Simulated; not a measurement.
# Sc2Ru2, PBE with spin-orbit coupling: a self-consistent calculation at fixed positions

Program: an electronic-structure code (development build), plane waves with its own PAW datasets. The cell is strained, with displaced atoms. It was generated, and needn't be a real material.

## Input

Lengths are in Å, energies in eV and positions fractional. Keys for the starting density, mixing and convergence are left out.

```yaml
crystal:
  lattice:
    - [3.108452, 0.103506, -3.238206]
    - [0.071719, 3.316032, -0.031788]
    - [3.197534, 0.039931, 3.327289]
  atoms:
    - { symbol: Sc, position: [0.005931, 0.502363, 0.48845] }
    - { symbol: Sc, position: [0.495279, 0.51338, 0.001222] }
    - { symbol: Ru, position: [0.995323, 0.995976, 0.010678], spin: 2, spin_axis: [0.69232, 0.02305, -0.72122] }
    - { symbol: Ru, position: [0.518432, 0.009771, 0.481313], spin: 2, spin_axis: [0.69232, 0.02305, -0.72122] }
kpoints:
  mp_grid: { grid: [4, 5, 4], shift: [0.5, 0.0, 0.0] }
magnetization:
  noncollinear: true
  spin_orbit: true
scf:
  occupations: { method: fermi_dirac }
hamiltonian:
  pseudopotentials: { kind: paw_fr }
  xc: pbe
basis:
  ecutwfc: 420
```

## Result

The moments were held by a constraint that the input above leaves out: spin_locking {"lock_directions": true}.

- Free energy: -16034.1000 eV per cell, -4008.5250 eV per atom (its zero depends on the PAW datasets)
- Energy extrapolated to zero smearing: -16034.0237 eV per cell
- Valence electrons: 54
- k-points at the start of the run: 80
- Spin: spinor wavefunctions, with every site's spin moment under 0.01 μB

Electrons near each atom are the smooth valence density's integral over a sphere (radii in Å: Sc 1.40, Ru 1.40). The spheres may overlap, only waves up to 11 Å⁻¹ are summed, and the values aren't ionic charges.

| Atom | Electrons |
|---|---|
| Sc 1 | 9.80 |
| Sc 2 | 9.79 |
| Ru 3 | 15.12 |
| Ru 4 | 15.12 |

Long-wave Fourier components of the smooth valence density, as its integral over the cell times exp(-iG·r), in electrons:

| h k l | d, Å | Re | Im |
|---|---|---|---|
| 0 0 1 | 4.610 | 0.08 | -3.07 |
| 1 0 0 | 4.482 | 0.08 | 1.29 |
| 0 1 0 | 3.313 | 7.29 | 0.31 |
| 1 0 -1 | 3.281 | 7.00 | -0.92 |
| 1 0 1 | 3.150 | 7.02 | -0.75 |
| 1 1 0 | 2.724 | 0.12 | 2.01 |
| 0 1 1 | 2.714 | 0.02 | 0.02 |
| 0 1 -1 | 2.667 | 0.09 | 2.26 |
| 1 -1 0 | 2.608 | -0.02 | 1.23 |
| 1 1 -1 | 2.355 | 24.3 | -2.10 |
| 1 1 1 | 2.336 | 24.4 | -0.73 |
| 1 -1 -1 | 2.308 | 23.8 | -0.59 |
| 0 0 2 | 2.305 | 23.8 | 1.34 |
| 2 0 0 | 2.241 | 23.0 | -1.25 |
